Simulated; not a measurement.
# Ge2Tm2Cu2, r2SCAN: a self-consistent calculation at fixed positions

Program: an electronic-structure code (development build), plane waves with its own PAW datasets. The cell is a known structure type with other elements put in, at an estimated volume. It was generated, and needn't be a real material.

## Input

Lengths are in Å, energies in eV and positions fractional. Keys for the starting density, mixing and convergence are left out.

```yaml
crystal:
  lattice:
    - [4.21587, 0.0, 0.0]
    - [-2.107935, 3.651051, 0.0]
    - [0.0, 0.0, 7.314034]
  atoms:
    - { symbol: Ge, position: [0.3333, 0.6667, 0.75] }
    - { symbol: Ge, position: [0.6666, 0.3333, 0.25] }
    - { symbol: Tm, position: [0.0, 0.0, 0.0] }
    - { symbol: Tm, position: [0.0, 0.0, 0.5] }
    - { symbol: Cu, position: [0.3333, 0.6667, 0.25] }
    - { symbol: Cu, position: [0.6666, 0.3333, 0.75] }
kpoints:
  mp_grid: { grid: [5, 5, 3], shift: [0.0, 0.0, 0.0] }
magnetization:
  spin_polarized: false
scf:
  occupations: { method: fermi_dirac }
  lower_state_search: standard
hamiltonian:
  pseudopotentials: { kind: paw }
  xc: r2scan
basis:
  ecutwfc: 500
```

## Result

- Free energy: -47716.0224 eV per cell, -7952.6704 eV per atom (its zero depends on the PAW datasets)
- Energy extrapolated to zero smearing: -47715.6957 eV per cell
- Valence electrons: 112
- k-points at the start of the run: 18
- Spin: not polarised

Electrons near each atom are the smooth valence density's integral over a sphere (radii in Å: Ge 1.40, Tm 1.40, Cu 1.40). The spheres may overlap, only waves up to 11 Å⁻¹ are summed, and the values aren't ionic charges.

| Atom | Electrons |
|---|---|
| Ge 1 | 13.25 |
| Ge 2 | 13.25 |
| Tm 3 | 20.90 |
| Tm 4 | 20.90 |
| Cu 5 | 18.78 |
| Cu 6 | 18.78 |

Long-wave Fourier components of the smooth valence density, as the integral over the cell of the density times exp(-iG·r), in electrons:

| h k l | d, Å | Re | Im |
|---|---|---|---|
| 0 0 2 | 3.657 | -18.2 | 0.00 |
| 0 1 0 | 3.651 | 8.27 | 0.00 |
| 1 0 0 | 3.651 | 8.25 | -0.01 |
| 1 -1 0 | 3.651 | 8.25 | -0.01 |
| 0 1 1 | 3.267 | 8.54 | 0.00 |
| 0 1 -1 | 3.267 | -8.54 | 0.00 |
| 1 0 1 | 3.267 | -8.53 | 0.00 |
| 1 0 -1 | 3.267 | 8.53 | 0.00 |
| 1 -1 1 | 3.267 | 8.53 | 0.00 |
| 1 -1 -1 | 3.267 | -8.53 | 0.00 |
| 0 1 2 | 2.584 | 51.0 | 0.00 |
| 0 1 -2 | 2.584 | 51.0 | 0.00 |
| 1 0 2 | 2.584 | 51.0 | 0.01 |
| 1 0 -2 | 2.584 | 51.0 | 0.01 |

This state isn't known to be the ground state. Spin polarisation was switched off, and a magnetic state may lie much lower.
